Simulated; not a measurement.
# Cr2Li2O8, a composed functional: a self-consistent calculation at fixed positions

Program: an electronic-structure code (development build), plane waves with its own PAW datasets. The cell is a known structure type with other elements put in, at an estimated volume. It was generated, and needn't be a real material.

## Input

Lengths are in Å, energies in eV and positions fractional. Keys for the starting density, mixing and convergence are left out.

```yaml
crystal:
  lattice:
    - [2.746845, 4.183289, 0.0]
    - [2.746845, -4.183289, 0.0]
    - [0.0, 0.0, -6.335663]
  atoms:
    - { symbol: Cr, position: [0.3601, 0.6399, 0.75], spin: 3.0 }
    - { symbol: Cr, position: [0.6399, 0.3601, 0.25], spin: 3.0 }
    - { symbol: Li, position: [0.0, 0.0, 0.0], spin: 0.0 }
    - { symbol: Li, position: [0.0, 0.0, 0.5], spin: 0.0 }
    - { symbol: O, position: [0.2496, 0.7504, 0.956], spin: 0.0 }
    - { symbol: O, position: [0.7504, 0.2496, 0.456], spin: 0.0 }
    - { symbol: O, position: [0.7504, 0.2496, 0.044], spin: 0.0 }
    - { symbol: O, position: [0.2496, 0.7504, 0.544], spin: 0.0 }
    - { symbol: O, position: [0.2281, 0.2843, 0.75], spin: 0.0 }
    - { symbol: O, position: [0.7719, 0.7157, 0.25], spin: 0.0 }
    - { symbol: O, position: [0.2843, 0.2281, 0.25], spin: 0.0 }
    - { symbol: O, position: [0.7157, 0.7719, 0.75], spin: 0.0 }
kpoints:
  mp_grid: { grid: [4, 4, 3], shift: [0.5, 0.5, 0.5] }
magnetization:
  spin_polarized: true
scf:
  occupations: { method: fermi_dirac }
hamiltonian:
  pseudopotentials: { kind: paw }
  xc:
    exchange: { pbe: { weight: 1.0, kappa: 0.808, mu: 0.1857 } }
    correlation: pbe
basis:
  ecutwfc: 420
```

## Result

- Free energy: -11657.9925 eV per cell, -971.4994 eV per atom (its zero depends on the PAW datasets)
- Energy extrapolated to zero smearing: -11657.8606 eV per cell
- Valence electrons: 82
- k-points at the start of the run: 12
- Spin: collinear
- Total spin moment of the cell: about -1.9 μB

Electrons near each atom are the smooth valence density's integral over a sphere (radii in Å: Cr 1.40, Li 1.40, O 0.95). The spheres may overlap, only waves up to 11 Å⁻¹ are summed, and the values aren't ionic charges. The spin moments are the program's own, from other spheres that don't overlap.

| Atom | Electrons | Spin moment, μB |
|---|---|---|
| Cr 1 | 17.36 | 0.10 |
| Cr 2 | 17.36 | 0.10 |
| Li 3 | 3.11 | 0.00 |
| Li 4 | 3.11 | 0.00 |
| O 5 | 5.66 | -0.19 |
| O 6 | 5.66 | -0.19 |
| O 7 | 5.66 | -0.19 |
| O 8 | 5.66 | -0.19 |
| O 9 | 5.65 | -0.24 |
| O 10 | 5.65 | -0.24 |
| O 11 | 5.65 | -0.24 |
| O 12 | 5.65 | -0.24 |

Long-wave Fourier components of the smooth valence density, as its integral over the cell times exp(-iG·r), in electrons:

| h k l | d, Å | Re | Im |
|---|---|---|---|
| 0 1 0 | 4.592 | -10.6 | 0.00 |
| 1 0 0 | 4.592 | -10.6 | 0.00 |
| 1 -1 0 | 4.183 | -1.03 | 0.00 |
| 0 1 1 | 3.718 | -21.4 | 0.00 |
| 0 1 -1 | 3.718 | 21.4 | 0.00 |
| 1 0 1 | 3.718 | 21.4 | 0.00 |
| 1 0 -1 | 3.718 | -21.4 | 0.00 |
| 1 -1 1 | 3.491 | -26.2 | 0.00 |
| 1 -1 -1 | 3.491 | 26.2 | 0.00 |
| 0 0 2 | 3.168 | -18.0 | 0.00 |
| 1 1 0 | 2.747 | 20.9 | 0.00 |
| 0 1 2 | 2.608 | 14.7 | 0.00 |
| 0 1 -2 | 2.608 | 14.7 | 0.00 |
| 1 0 2 | 2.608 | 14.7 | 0.00 |

This state isn't known to be the ground state.
